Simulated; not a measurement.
# Ni2Cr4S8, r2SCAN: a self-consistent calculation at fixed positions

Program: an electronic-structure code (development build), plane waves with its own PAW datasets. The cell is a slab in vacuum. It was generated, and needn't be a real material.

## Input

Lengths are in Å, energies in eV and positions fractional. Keys for the starting density, mixing and convergence are left out.

```yaml
crystal:
  lattice:
    - [8.27855, 0.0, 0.0]
    - [2.233879, 5.346801, 0.0]
    - [0.0, 0.0, 21.1360155]
  atoms:
    - { symbol: Ni, position: [0.848731, 0.562526, 0.43743807], spin: 2.0 }
    - { symbol: Ni, position: [0.565708, 0.698572, 0.55712918], spin: 2.0 }
    - { symbol: Cr, position: [0.272285, 0.899161, 0.46710749], spin: 3.0 }
    - { symbol: Cr, position: [0.999384, 0.96109, 0.58643544], spin: 3.0 }
    - { symbol: Cr, position: [0.471538, 0.284165, 0.41580738], spin: 3.0 }
    - { symbol: Cr, position: [0.143644, 0.360644, 0.5296403], spin: 3.0 }
    - { symbol: S, position: [0.579504, 0.541963, 0.44263708] }
    - { symbol: S, position: [0.296085, 0.671313, 0.57079153] }
    - { symbol: S, position: [0.16718, 0.545653, 0.43473262] }
    - { symbol: S, position: [0.872454, 0.680954, 0.5503344] }
    - { symbol: S, position: [0.737199, 0.984191, 0.40215716] }
    - { symbol: S, position: [0.43511, 0.111519, 0.52494033] }
    - { symbol: S, position: [0.004505, 0.141713, 0.47263325] }
    - { symbol: S, position: [0.733047, 0.253303, 0.59784284] }
kpoints:
  mp_grid: { grid: [3, 4, 1], shift: [0.0, 0.5, 0.0] }
magnetization:
  spin_polarized: true
scf:
  occupations: { method: gaussian, width: 0.0628 }
hamiltonian:
  pseudopotentials: { kind: paw }
  xc: r2scan
efield:
  axis: 3
  dipole_correction: true
basis:
  ecutwfc: 500
```

## Result

- Free energy: -32471.0243 eV per cell, -2319.3589 eV per atom (its zero depends on the PAW datasets)
- Energy extrapolated to zero smearing: -32471.0170 eV per cell
- Valence electrons: 140
- k-points at the start of the run: 6
- Spin: collinear
- Total spin moment of the cell: about 8.0 μB

Electrons near each atom are the smooth valence density's integral over a sphere (radii in Å: Ni 1.38, Cr 1.40, S 1.32). The spheres may overlap, only waves up to 11 Å⁻¹ are summed, and the values aren't ionic charges. The spin moments are the program's own, from other spheres that don't overlap.

| Atom | Electrons | Spin moment, μB |
|---|---|---|
| Ni 1 | 17.37 | -1.27 |
| Ni 2 | 17.32 | -1.28 |
| Cr 3 | 13.33 | 2.74 |
| Cr 4 | 13.20 | 2.93 |
| Cr 5 | 13.45 | 2.50 |
| Cr 6 | 13.44 | 2.73 |
| S 7 | 5.51 | -0.19 |
| S 8 | 5.36 | -0.21 |
| S 9 | 5.39 | -0.17 |
| S 10 | 5.39 | -0.25 |
| S 11 | 5.27 | -0.28 |
| S 12 | 5.41 | -0.19 |
| S 13 | 5.52 | -0.16 |
| S 14 | 5.20 | -0.42 |

Long-wave Fourier components of the smooth valence density, as the integral over the cell of the density times exp(-iG·r), in electrons:

| h k l | d, Å | Re | Im |
|---|---|---|---|
| 0 0 1 | 21.136 | -127 | -0.82 |
| 0 0 2 | 10.568 | 93.7 | 1.49 |
| 1 0 0 | 7.639 | 0.28 | 0.76 |
| 1 0 1 | 7.184 | 0.88 | 6.24 |
| 1 0 -1 | 7.184 | -1.88 | -3.41 |
| 0 0 3 | 7.045 | -49.5 | -1.82 |
| 1 0 2 | 6.191 | -1.36 | -14.0 |
| 1 0 -2 | 6.191 | 3.52 | 0.16 |
| 1 1 0 | 5.485 | -4.68 | -13.4 |
| 0 1 0 | 5.347 | -11.1 | 10.7 |
| 1 1 1 | 5.309 | 12.3 | 23.8 |
| 1 1 -1 | 5.309 | 0.21 | 5.80 |
| 0 0 4 | 5.284 | 7.15 | 1.69 |
| 0 1 1 | 5.184 | 4.51 | -3.69 |

This state isn't known to be the ground state.
